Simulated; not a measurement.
# CrF6K2Na, a composed functional: a self-consistent calculation at fixed positions

Program: an electronic-structure code (development build), plane waves with its own PAW datasets. The cell is strained, with displaced atoms. It was generated, and needn't be a real material.

## Input

Lengths are in Å, energies in eV and positions fractional. Keys for the starting density, mixing and convergence are left out.

```yaml
crystal:
  lattice:
    - [-0.001845, 4.109616, 3.834717]
    - [4.012031, -0.021352, 3.854224]
    - [4.110483, 4.227575, -0.119804]
  atoms:
    - { symbol: Cr, position: [0.975459, 0.99076, 0.990156] }
    - { symbol: F, position: [0.804991, 0.221949, 0.243408] }
    - { symbol: F, position: [0.220119, 0.791765, 0.240721] }
    - { symbol: F, position: [0.20127, 0.788449, 0.78828] }
    - { symbol: F, position: [0.764801, 0.254009, 0.748625] }
    - { symbol: F, position: [0.244538, 0.185437, 0.791591] }
    - { symbol: F, position: [0.81316, 0.766059, 0.216364] }
    - { symbol: K, position: [0.219141, 0.289469, 0.28897] }
    - { symbol: K, position: [0.727777, 0.76572, 0.72157] }
    - { symbol: Na, position: [0.54145, 0.500284, 0.473755] }
kpoints:
  mp_grid: { grid: [4, 4, 4], shift: [0.5, 0.5, 0.0] }
magnetization:
  spin_polarized: false
scf:
  occupations: { method: fermi_dirac, width: 0.1186 }
  lower_state_search: "off"
hamiltonian:
  pseudopotentials: { kind: paw }
  xc: { exchange: r2scan, correlation: pbe }
basis:
  ecutwfc: 500
```

## Result

- Free energy: -12822.7454 eV per cell, -1282.2745 eV per atom (its zero depends on the PAW datasets)
- Energy extrapolated to zero smearing: -12822.5551 eV per cell
- Valence electrons: 83
- k-points at the start of the run: 32
- Spin: not polarised

Electrons near each atom are the smooth valence density's integral over a sphere (radii in Å: Cr 1.40, F 0.96, K 1.40, Na 1.40). The spheres may overlap, only waves up to 11 Å⁻¹ are summed, and the values aren't ionic charges.

| Atom | Electrons |
|---|---|
| Cr 1 | 16.55 |
| F 2 | 6.79 |
| F 3 | 6.76 |
| F 4 | 6.91 |
| F 5 | 6.80 |
| F 6 | 6.81 |
| F 7 | 7.02 |
| K 8 | 7.87 |
| K 9 | 7.86 |
| Na 10 | 8.65 |

Long-wave Fourier components of the smooth valence density, as its integral over the cell times exp(-iG·r), in electrons:

| h k l | d, Å | Re | Im |
|---|---|---|---|
| 0 0 1 | 4.799 | 6.12 | -0.72 |
| 0 1 0 | 4.646 | 10.1 | 0.87 |
| 1 0 0 | 4.620 | 12.8 | 3.19 |
| 1 1 1 | 4.609 | 10.6 | 3.18 |
| 1 0 1 | 4.176 | 17.7 | -5.12 |
| 0 1 1 | 4.060 | 19.3 | 6.72 |
| 1 1 0 | 3.902 | 18.9 | -1.12 |
| 1 1 2 | 2.945 | 13.5 | 5.03 |
| 0 1 -1 | 2.901 | 16.0 | -1.57 |
| 1 -1 0 | 2.879 | 14.9 | -3.25 |
| 1 0 -1 | 2.849 | 15.6 | 0.87 |
| 2 1 1 | 2.804 | 13.5 | 3.28 |
| 1 2 1 | 2.779 | 14.4 | -0.83 |
| 1 0 2 | 2.543 | 5.23 | 1.49 |

This state isn't known to be the ground state.
